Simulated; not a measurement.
# Rh4Ti4As4, RPBE with spin-orbit coupling: a self-consistent calculation at fixed positions

Program: an electronic-structure code (development build), plane waves with its own PAW datasets. The cell matches entry 1008991 of the Crystallography Open Database, at 1.002 times its volume per atom.

## Input

Lengths are in Å, energies in eV and positions fractional. Keys for the starting density, mixing and convergence are left out.

```yaml
crystal:
  lattice:
    - [6.337695, 0.0, 0.0]
    - [0.0, 3.818226, 0.0]
    - [0.0, 0.0, 7.392309]
  atoms:
    - { symbol: Rh, position: [0.855, 0.25, 0.064] }
    - { symbol: Rh, position: [0.645, 0.75, 0.564] }
    - { symbol: Rh, position: [0.355, 0.25, 0.436] }
    - { symbol: Rh, position: [0.145, 0.75, 0.936] }
    - { symbol: Ti, position: [0.972, 0.25, 0.684] }
    - { symbol: Ti, position: [0.528, 0.75, 0.184] }
    - { symbol: Ti, position: [0.472, 0.25, 0.816] }
    - { symbol: Ti, position: [0.028, 0.75, 0.316] }
    - { symbol: As, position: [0.243, 0.25, 0.122] }
    - { symbol: As, position: [0.257, 0.75, 0.622] }
    - { symbol: As, position: [0.743, 0.25, 0.378] }
    - { symbol: As, position: [0.757, 0.75, 0.878] }
kpoints:
  mp_grid: { grid: [3, 5, 3], shift: [0.0, 0.0, 0.0] }
magnetization:
  noncollinear: true
  spin_orbit: true
scf:
  occupations: { method: fermi_dirac }
hamiltonian:
  pseudopotentials: { kind: paw_fr }
  xc: rpbe
basis:
  ecutwfc: 420
```

## Result

- Free energy: -55123.6545 eV per cell, -4593.6379 eV per atom (its zero depends on the PAW datasets)
- Energy extrapolated to zero smearing: -55123.5749 eV per cell
- Valence electrons: 176
- k-points at the start of the run: 12
- Spin: spinor wavefunctions, with every site's spin moment under 0.01 μB

Electrons near each atom are the smooth valence density's integral over a sphere (radii in Å: Rh 1.40, Ti 1.40, As 1.40). The spheres may overlap, only waves up to 11 Å⁻¹ are summed, and the values aren't ionic charges.

| Atom | Electrons |
|---|---|
| Rh 1 | 16.64 |
| Rh 2 | 16.64 |
| Rh 3 | 16.64 |
| Rh 4 | 16.64 |
| Ti 5 | 10.90 |
| Ti 6 | 10.90 |
| Ti 7 | 10.90 |
| Ti 8 | 10.90 |
| As 9 | 14.67 |
| As 10 | 14.67 |
| As 11 | 14.67 |
| As 12 | 14.67 |

Long-wave Fourier components of the smooth valence density, as its integral over the cell times exp(-iG·r), in electrons:

| h k l | d, Å | Re | Im |
|---|---|---|---|
| 1 0 1 | 4.811 | 18.0 | 0.00 |
| 1 0 -1 | 4.811 | 18.0 | 0.00 |
| 0 0 2 | 3.696 | 13.5 | 0.00 |
| 0 1 1 | 3.392 | -19.3 | 0.00 |
| 0 1 -1 | 3.392 | 19.3 | 0.00 |
| 1 0 2 | 3.193 | -12.0 | 0.00 |
| 1 0 -2 | 3.193 | 12.0 | 0.00 |
| 2 0 0 | 3.169 | -24.1 | 0.00 |
| 1 1 1 | 2.991 | 0.27 | 0.00 |
| 1 1 -1 | 2.991 | 0.27 | 0.00 |
| 1 -1 1 | 2.991 | -0.27 | 0.00 |
| 1 -1 -1 | 2.991 | -0.27 | 0.00 |
| 2 0 1 | 2.913 | 4.56 | 0.00 |
| 2 0 -1 | 2.913 | -4.56 | 0.00 |

This state isn't known to be the ground state.
